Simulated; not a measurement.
# S6Tl6Si2, r2SCAN: a self-consistent calculation at fixed positions

Program: an electronic-structure code (development build), plane waves with its own PAW datasets. The cell is a known structure type with other elements put in, at an estimated volume. It was generated, and needn't be a real material.

## Input

Lengths are in Å, energies in eV and positions fractional. Keys for the starting density, mixing and convergence are left out.

```yaml
crystal:
  lattice:
    - [5.619143, 0.0, 0.0]
    - [0.0, 10.011035, 0.0]
    - [-0.976538, 0.0, 6.835826]
  atoms:
    - { symbol: S, position: [0.6772, 0.25, 0.4384] }
    - { symbol: S, position: [0.3228, 0.75, 0.5616] }
    - { symbol: Tl, position: [0.7298, 0.5553, 0.329] }
    - { symbol: Tl, position: [0.2702, 0.0553, 0.671] }
    - { symbol: Tl, position: [0.2702, 0.4447, 0.671] }
    - { symbol: Tl, position: [0.7298, 0.9447, 0.329] }
    - { symbol: Si, position: [0.396, 0.25, 0.254] }
    - { symbol: Si, position: [0.604, 0.75, 0.746] }
    - { symbol: S, position: [0.2461, 0.0858, 0.1722] }
    - { symbol: S, position: [0.7539, 0.5858, 0.8278] }
    - { symbol: S, position: [0.7539, 0.9142, 0.8278] }
    - { symbol: S, position: [0.2461, 0.4142, 0.1722] }
    - { symbol: Tl, position: [0.8232, 0.25, 0.9746] }
    - { symbol: Tl, position: [0.1768, 0.75, 0.0254] }
kpoints:
  mp_grid: { grid: [3, 2, 3], shift: [0.0, 0.5, 0.0] }
magnetization:
  spin_polarized: false
scf:
  occupations: { method: fermi_dirac, width: 0.0258 }
  lower_state_search: "off"
hamiltonian:
  pseudopotentials: { kind: paw }
  xc: r2scan
basis:
  ecutwfc: 500
```

## Result

- Free energy: -75468.0151 eV per cell, -5390.5725 eV per atom (its zero depends on the PAW datasets)
- Energy extrapolated to zero smearing: -75468.0052 eV per cell
- Valence electrons: 122
- k-points at the start of the run: 5
- Spin: not polarised

Electrons near each atom are the smooth valence density's integral over a sphere (radii in Å: S 1.32, Tl 1.40, Si 1.40). The spheres may overlap, only waves up to 11 Å⁻¹ are summed, and the values aren't ionic charges.

| Atom | Electrons |
|---|---|
| S 1 | 5.58 |
| S 2 | 5.58 |
| Tl 3 | 11.15 |
| Tl 4 | 11.15 |
| Tl 5 | 11.15 |
| Tl 6 | 11.15 |
| Si 7 | 5.00 |
| Si 8 | 5.00 |
| S 9 | 5.57 |
| S 10 | 5.57 |
| S 11 | 5.57 |
| S 12 | 5.57 |
| Tl 13 | 11.17 |
| Tl 14 | 11.17 |

Long-wave Fourier components of the smooth valence density, as its integral over the cell times exp(-iG·r), in electrons:

| h k l | d, Å | Re | Im |
|---|---|---|---|
| 0 0 1 | 6.836 | 0.79 | 0.00 |
| 0 1 1 | 5.645 | -1.79 | 0.00 |
| 0 1 -1 | 5.645 | 1.79 | 0.00 |
| 1 0 0 | 5.563 | -4.07 | 0.00 |
| 0 2 0 | 5.005 | 5.22 | 0.00 |
| 1 1 0 | 4.862 | 0.30 | 0.00 |
| 1 -1 0 | 4.862 | -0.30 | 0.00 |
| 1 0 -1 | 4.648 | -1.22 | 0.00 |
| 1 1 -1 | 4.216 | 7.15 | 0.00 |
| 1 -1 -1 | 4.216 | -7.15 | 0.00 |
| 1 0 1 | 4.044 | 28.5 | 0.00 |
| 0 2 1 | 4.039 | -20.0 | 0.00 |
| 0 2 -1 | 4.039 | -20.0 | 0.00 |
| 1 1 1 | 3.749 | 14.5 | 0.00 |

This state isn't known to be the ground state.
